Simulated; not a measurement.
# Zn2O2CrCl, PBE0: a self-consistent calculation at fixed positions

Program: an electronic-structure code (development build), plane waves with its own PAW datasets. The cell is a crystal's, with a point defect. It was generated, and needn't be a real material.

## Input

Lengths are in Å, energies in eV and positions fractional. Keys for the starting density, mixing and convergence are left out.

```yaml
crystal:
  lattice:
    - [3.34006, -0.015261, 0.005734]
    - [-0.015261, 3.51774, -0.021142]
    - [0.011489, -0.04236, 6.726147]
  atoms:
    - { symbol: Zn, position: [0.513691, 0.013795, 0.684624], spin: 0.0 }
    - { symbol: Zn, position: [0.990442, 0.534108, 0.360204], spin: 0.0 }
    - { symbol: O, position: [0.005332, 0.9919, 0.026141], spin: 0.0 }
    - { symbol: O, position: [0.54437, 0.507685, 0.007445], spin: 0.0 }
    - { symbol: Cr, position: [0.491289, 0.989043, 0.140507], spin: 3.0 }
    - { symbol: Cl, position: [0.999102, 0.592854, 0.866536], spin: 0.0 }
kpoints:
  mp_grid: { grid: [5, 5, 3], shift: [0, 0, 0] }
magnetization:
  spin_polarized: true
scf:
  occupations: { method: gaussian, width: 0.0107 }
hamiltonian:
  pseudopotentials: { kind: paw }
  xc: pbe0
basis:
  ecutwfc: 420
```

## Result

- Free energy: -12221.2254 eV per cell, -2036.8709 eV per atom (its zero depends on the PAW datasets)
- Energy extrapolated to zero smearing: -12221.2254 eV per cell
- Valence electrons: 57
- k-points at the start of the run: 38
- Spin: collinear
- Total spin moment of the cell: about 3.0 μB

Electrons near each atom are the smooth valence density's integral over a sphere (radii in Å: Zn 1.40, O 0.95, Cr 1.40, Cl 1.28). The spheres may overlap, only waves up to 11 Å⁻¹ are summed, and the values aren't ionic charges. The spin moments are the program's own, from other spheres that don't overlap.

| Atom | Electrons | Spin moment, μB |
|---|---|---|
| Zn 1 | 10.94 | -0.01 |
| Zn 2 | 10.97 | -0.04 |
| O 3 | 5.90 | -0.06 |
| O 4 | 5.81 | -0.05 |
| Cr 5 | 14.30 | 2.37 |
| Cl 6 | 6.80 | -0.03 |

Long-wave Fourier components of the smooth valence density, as its integral over the cell times exp(-iG·r), in electrons:

| h k l | d, Å | Re | Im |
|---|---|---|---|
| 0 0 1 | 6.726 | 11.9 | -4.90 |
| 0 1 0 | 3.517 | 6.93 | 4.57 |
| 0 0 2 | 3.363 | -1.02 | -5.63 |
| 1 0 0 | 3.340 | -5.91 | 1.87 |
| 0 1 -1 | 3.133 | 4.78 | -2.91 |
| 0 1 1 | 3.101 | 7.10 | 5.39 |
| 1 0 1 | 2.995 | -6.24 | -4.78 |
| 1 0 -1 | 2.987 | -4.95 | 5.00 |
| 0 1 -2 | 2.446 | -2.48 | 23.4 |
| 1 -1 0 | 2.433 | -17.1 | -4.30 |
| 0 1 2 | 2.416 | -7.71 | -23.0 |
| 1 1 0 | 2.411 | -17.0 | 1.43 |
| 1 0 2 | 2.374 | 4.38 | 22.0 |
| 1 0 -2 | 2.366 | 4.94 | -21.1 |

This state isn't known to be the ground state. A hybrid can settle in a wrong state on a partly filled d or f shell, so these values are doubtful.
